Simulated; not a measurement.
# Ba3Rb2O6, r2SCAN: a self-consistent calculation at fixed positions

Program: an electronic-structure code (development build), plane waves with its own PAW datasets. The cell is a known structure type with other elements put in, at an estimated volume. It was generated, and needn't be a real material.

## Input

Lengths are in Å, energies in eV and positions fractional. Keys for the starting density, mixing and convergence are left out.

```yaml
crystal:
  lattice:
    - [0.0, 4.445976, 0.0]
    - [4.445976, 0.0, 0.0]
    - [2.222988, 2.222988, -11.523815]
  atoms:
    - { symbol: Ba, position: [0.5, 0.5, 0.0] }
    - { symbol: Ba, position: [0.3167, 0.3167, 0.3666] }
    - { symbol: Ba, position: [0.6833, 0.6833, 0.6334] }
    - { symbol: Rb, position: [0.1019, 0.1019, 0.7962] }
    - { symbol: Rb, position: [0.8981, 0.8981, 0.2038] }
    - { symbol: O, position: [0.584, 0.084, 0.832] }
    - { symbol: O, position: [0.084, 0.584, 0.832] }
    - { symbol: O, position: [0.416, 0.916, 0.168] }
    - { symbol: O, position: [0.916, 0.416, 0.168] }
    - { symbol: O, position: [0.2, 0.2, 0.6] }
    - { symbol: O, position: [0.8, 0.8, 0.4] }
kpoints:
  mp_grid: { grid: [4, 4, 2], shift: [0.5, 0.5, 0.5] }
magnetization:
  spin_polarized: false
scf:
  occupations: { method: cold, width: 0.0722 }
  lower_state_search: "off"
hamiltonian:
  pseudopotentials: { kind: paw }
  xc: r2scan
basis:
  ecutwfc: 500
```

## Result

- Free energy: -27858.4086 eV per cell, -2532.5826 eV per atom (its zero depends on the PAW datasets)
- Energy extrapolated to zero smearing: -27858.4160 eV per cell
- Valence electrons: 84
- k-points at the start of the run: 10
- Spin: not polarised

Electrons near each atom are the smooth valence density's integral over a sphere (radii in Å: Ba 1.40, Rb 1.40, O 0.95). The spheres may overlap, only waves up to 11 Å⁻¹ are summed, and the values aren't ionic charges.

| Atom | Electrons |
|---|---|
| Ba 1 | 7.31 |
| Ba 2 | 7.29 |
| Ba 3 | 7.29 |
| Rb 4 | 7.82 |
| Rb 5 | 7.82 |
| O 6 | 5.51 |
| O 7 | 5.51 |
| O 8 | 5.51 |
| O 9 | 5.51 |
| O 10 | 5.54 |
| O 11 | 5.54 |

Long-wave Fourier components of the smooth valence density, as its integral over the cell times exp(-iG·r), in electrons:

| h k l | d, Å | Re | Im |
|---|---|---|---|
| 0 0 1 | 11.524 | 3.77 | 0.00 |
| 0 0 2 | 5.762 | -14.4 | 0.00 |
| 0 1 0 | 4.365 | 2.59 | 0.00 |
| 0 1 1 | 4.365 | 2.59 | 0.00 |
| 1 0 0 | 4.365 | 2.59 | 0.00 |
| 1 0 1 | 4.365 | 2.59 | 0.00 |
| 0 1 2 | 3.848 | -7.81 | 0.00 |
| 0 1 -1 | 3.848 | -7.81 | 0.00 |
| 1 0 2 | 3.848 | -7.81 | 0.00 |
| 1 0 -1 | 3.848 | -7.81 | 0.00 |
| 0 0 3 | 3.841 | -12.9 | 0.00 |
| 0 1 3 | 3.200 | -9.79 | 0.00 |
| 0 1 -2 | 3.200 | -9.79 | 0.00 |
| 1 0 3 | 3.200 | -9.79 | 0.00 |

This state isn't known to be the ground state.
